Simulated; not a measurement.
# N4Zn4O2, r2SCAN: a self-consistent calculation at fixed positions

Program: an electronic-structure code (development build), plane waves with its own PAW datasets. The cell is a known structure type with other elements put in, at an estimated volume, with no exact symmetry. It was generated, and needn't be a real material.

## Input

Lengths are in Å, energies in eV and positions fractional. Keys for the starting density, mixing and convergence are left out.

```yaml
crystal:
  lattice:
    - [-2.74161195, 2.74275653, 3.39023391]
    - [2.7727645, -2.81935136, 3.47733611]
    - [2.77092561, 2.84866501, -3.45215249]
  atoms:
    - { symbol: "N", position: [0.339926, 0.835448, 0.163487] }
    - { symbol: "N", position: [0.894598, 0.708192, 0.551493] }
    - { symbol: "N", position: [0.680227, 0.144631, 0.843491] }
    - { symbol: "N", position: [0.156364, 0.350086, 0.507639] }
    - { symbol: Zn, position: [0.900104, 0.398044, 0.273944] }
    - { symbol: Zn, position: [0.407939, 0.136694, 0.504883] }
    - { symbol: Zn, position: [0.14941, 0.656841, 0.783755] }
    - { symbol: Zn, position: [0.614995, 0.868149, 0.492875] }
    - { symbol: O, position: [0.244962, 0.250994, 0.993351] }
    - { symbol: O, position: [0.757711, 0.763572, 0.000461] }
kpoints:
  mp_grid: { grid: [4, 4, 5], shift: [0.0, 0.5, 0.5] }
magnetization:
  spin_polarized: false
scf:
  occupations: { method: fermi_dirac, width: 0.0894 }
  lower_state_search: "off"
hamiltonian:
  pseudopotentials: { kind: paw }
  xc: r2scan
basis:
  ecutwfc: 500
```

## Result

- Free energy: -15947.0153 eV per cell, -1594.7015 eV per atom (its zero depends on the PAW datasets)
- Energy extrapolated to zero smearing: -15946.8789 eV per cell
- Valence electrons: 80
- k-points at the start of the run: 40
- Spin: not polarised

Electrons near each atom are the smooth valence density's integral over a sphere (radii in Å: N 1.02, Zn 1.40, O 0.95). The spheres may overlap, only waves up to 11 Å⁻¹ are summed, and the values aren't ionic charges.

| Atom | Electrons |
|---|---|
| N 1 | 5.64 |
| N 2 | 5.46 |
| N 3 | 5.26 |
| N 4 | 5.41 |
| Zn 5 | 14.35 |
| Zn 6 | 13.72 |
| Zn 7 | 15.07 |
| Zn 8 | 14.25 |
| O 9 | 5.28 |
| O 10 | 5.29 |

Long-wave Fourier components of the smooth valence density, as its integral over the cell times exp(-iG·r), in electrons:

| h k l | d, Å | Re | Im |
|---|---|---|---|
| 0 1 -1 | 4.383 | 1.71 | 0.19 |
| 0 1 0 | 4.333 | 1.40 | 3.05 |
| 1 0 -1 | 4.294 | 1.12 | -1.83 |
| 1 0 0 | 4.288 | 0.20 | -1.71 |
| 0 0 1 | 3.957 | -11.6 | 1.31 |
| 1 -1 0 | 3.915 | -15.1 | 1.22 |
| 1 1 -1 | 3.433 | 40.5 | -4.56 |
| 1 -1 1 | 2.795 | 4.72 | 1.26 |
| 1 -1 -1 | 2.772 | 2.02 | -0.49 |
| 0 2 -1 | 2.610 | -24.7 | 1.94 |
| 1 1 -2 | 2.605 | -24.9 | 2.35 |
| 1 1 0 | 2.582 | -25.2 | 3.49 |
| 2 0 -1 | 2.553 | -30.9 | 3.20 |
| 0 1 -2 | 2.367 | 11.7 | 0.49 |

This state isn't known to be the ground state.
